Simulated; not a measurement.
# Al2B2O6, LDA: a self-consistent calculation at fixed positions

Program: an electronic-structure code (development build), plane waves with its own PAW datasets. The cell is strained, with displaced atoms. It was generated, and needn't be a real material.

## Input

Lengths are in Å, energies in eV and positions fractional. Keys for the starting density, mixing and convergence are left out.

```yaml
crystal:
  lattice:
    - [4.551161, -0.069013, -0.067414]
    - [-2.335348, 3.933984, -0.006139]
    - [-2.364697, 1.287108, 4.489474]
  atoms:
    - { symbol: Al, position: [0.991073, 0.998421, 0.007087] }
    - { symbol: Al, position: [0.51887, 0.510069, 0.501895] }
    - { symbol: B, position: [0.278202, 0.796462, 0.755659] }
    - { symbol: B, position: [0.783464, 0.272401, 0.284417] }
    - { symbol: O, position: [0.923699, 0.714402, 0.734897] }
    - { symbol: O, position: [0.268521, 0.465831, 0.761261] }
    - { symbol: O, position: [0.549125, 0.036186, 0.766395] }
    - { symbol: O, position: [0.093876, 0.287378, 0.256797] }
    - { symbol: O, position: [0.768795, 0.546315, 0.268634] }
    - { symbol: O, position: [0.452865, 0.918984, 0.275112] }
kpoints:
  mp_grid: { grid: [5, 5, 4], shift: [0.5, 0.5, 0.0] }
magnetization:
  spin_polarized: false
scf:
  occupations: { method: fermi_dirac, width: 0.0289 }
  lower_state_search: "off"
hamiltonian:
  pseudopotentials: { kind: paw }
  xc: lda
basis:
  ecutwfc: 420
```

## Result

- Free energy: -4666.8057 eV per cell, -466.6806 eV per atom (its zero depends on the PAW datasets)
- Energy extrapolated to zero smearing: -4666.8057 eV per cell
- Valence electrons: 48
- k-points at the start of the run: 51
- Spin: not polarised

Electrons near each atom are the smooth valence density's integral over a sphere (radii in Å: Al 1.40, B 1.15, O 0.95). The spheres may overlap, only waves up to 11 Å⁻¹ are summed, and the values aren't ionic charges.

| Atom | Electrons |
|---|---|
| Al 1 | 3.03 |
| Al 2 | 4.46 |
| B 3 | 6.11 |
| B 4 | 5.13 |
| O 5 | 5.97 |
| O 6 | 5.85 |
| O 7 | 6.19 |
| O 8 | 5.92 |
| O 9 | 6.06 |
| O 10 | 5.86 |

Long-wave Fourier components of the smooth valence density, as its integral over the cell times exp(-iG·r), in electrons:

| h k l | d, Å | Re | Im |
|---|---|---|---|
| 0 0 1 | 4.467 | -1.64 | 0.08 |
| 1 -1 -1 | 3.834 | -0.51 | 0.98 |
| 0 1 0 | 3.764 | -2.61 | 1.78 |
| 1 0 0 | 3.688 | -0.95 | -0.36 |
| 1 0 -1 | 3.410 | -3.66 | 0.42 |
| 1 -1 0 | 3.400 | -5.63 | 1.05 |
| 0 1 1 | 3.338 | -4.67 | 0.24 |
| 1 -1 -2 | 2.584 | 6.50 | 1.34 |
| 0 1 -1 | 2.568 | 5.24 | -1.49 |
| 1 0 1 | 2.490 | 2.88 | -1.80 |
| 1 -2 -1 | 2.287 | -7.80 | 0.76 |
| 2 -1 -1 | 2.274 | -7.49 | 0.81 |
| 1 0 -2 | 2.244 | 0.46 | 2.41 |
| 0 0 2 | 2.233 | -22.0 | 3.12 |

This state isn't known to be the ground state.
